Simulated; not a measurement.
# Ni2Si2TmO3LaV, a composed functional: a self-consistent calculation at fixed positions

Program: an electronic-structure code (development build), plane waves with its own PAW datasets. The cell is a stack of two films. It was generated, and needn't be a real material.

## Input

Lengths are in Å, energies in eV and positions fractional. Keys for the starting density, mixing and convergence are left out.

```yaml
crystal:
  lattice:
    - [4.019503, -0.070416, -0.00704]
    - [-0.070416, 3.959617, -0.013191]
    - [-0.016363, -0.030658, 9.509225]
  atoms:
    - { symbol: Ni, position: [0.123752, 0.740403, 0.329649] }
    - { symbol: Ni, position: [0.634524, 0.245114, 0.328807] }
    - { symbol: Si, position: [0.625904, 0.735806, 0.200549] }
    - { symbol: Si, position: [0.113659, 0.23793, 0.461687] }
    - { symbol: Tm, position: [0.116976, 0.243147, 0.068942] }
    - { symbol: O, position: [0.64343, 0.352817, 0.663929] }
    - { symbol: O, position: [0.134202, 0.338632, 0.870143] }
    - { symbol: O, position: [0.639607, 0.842733, 0.870893] }
    - { symbol: La, position: [0.146653, 0.858729, 0.664661] }
    - { symbol: V, position: [0.628768, 0.35731, 0.870685] }
kpoints:
  mp_grid: { grid: [5, 5, 2], shift: [0.0, 0.5, 0.5] }
magnetization:
  spin_polarized: false
scf:
  occupations: { method: fermi_dirac, width: 0.1071 }
  lower_state_search: standard
hamiltonian:
  pseudopotentials: { kind: paw }
  xc: { exchange: r2scan, correlation: pbe }
basis:
  ecutwfc: 500
```

## Result

- Free energy: -36779.1012 eV per cell, -3677.9101 eV per atom (its zero depends on the PAW datasets)
- Energy extrapolated to zero smearing: -36778.8584 eV per cell
- Valence electrons: 109
- k-points at the start of the run: 25
- Spin: not polarised

Electrons near each atom are the smooth valence density's integral over a sphere (radii in Å: Ni 1.38, Si 1.40, Tm 1.40, O 0.95, La 1.40, V 1.40). The spheres may overlap, only waves up to 11 Å⁻¹ are summed, and the values aren't ionic charges.

| Atom | Electrons |
|---|---|
| Ni 1 | 17.83 |
| Ni 2 | 17.78 |
| Si 3 | 3.53 |
| Si 4 | 3.72 |
| Tm 5 | 21.22 |
| O 6 | 5.62 |
| O 7 | 5.87 |
| O 8 | 5.70 |
| La 9 | 8.25 |
| V 10 | 12.83 |

Long-wave Fourier components of the smooth valence density, as its integral over the cell times exp(-iG·r), in electrons:

| h k l | d, Å | Re | Im |
|---|---|---|---|
| 0 0 1 | 9.509 | 9.29 | -13.3 |
| 0 0 2 | 4.755 | -11.8 | 22.2 |
| 1 0 0 | 4.018 | 8.09 | -4.83 |
| 0 1 0 | 3.958 | -5.14 | -25.4 |
| 1 0 -1 | 3.706 | 13.2 | 5.25 |
| 1 0 1 | 3.696 | -2.79 | -14.1 |
| 0 1 -1 | 3.663 | -2.55 | -15.1 |
| 0 1 1 | 3.645 | -4.29 | -22.5 |
| 0 0 3 | 3.170 | 25.5 | -1.63 |
| 1 0 -2 | 3.074 | 23.0 | 3.71 |
| 1 0 2 | 3.063 | -4.44 | -22.0 |
| 0 1 -2 | 3.052 | 6.18 | -5.86 |
| 0 1 2 | 3.032 | -3.85 | -17.1 |
| 1 -1 0 | 2.871 | -8.45 | -12.6 |

This state isn't known to be the ground state.
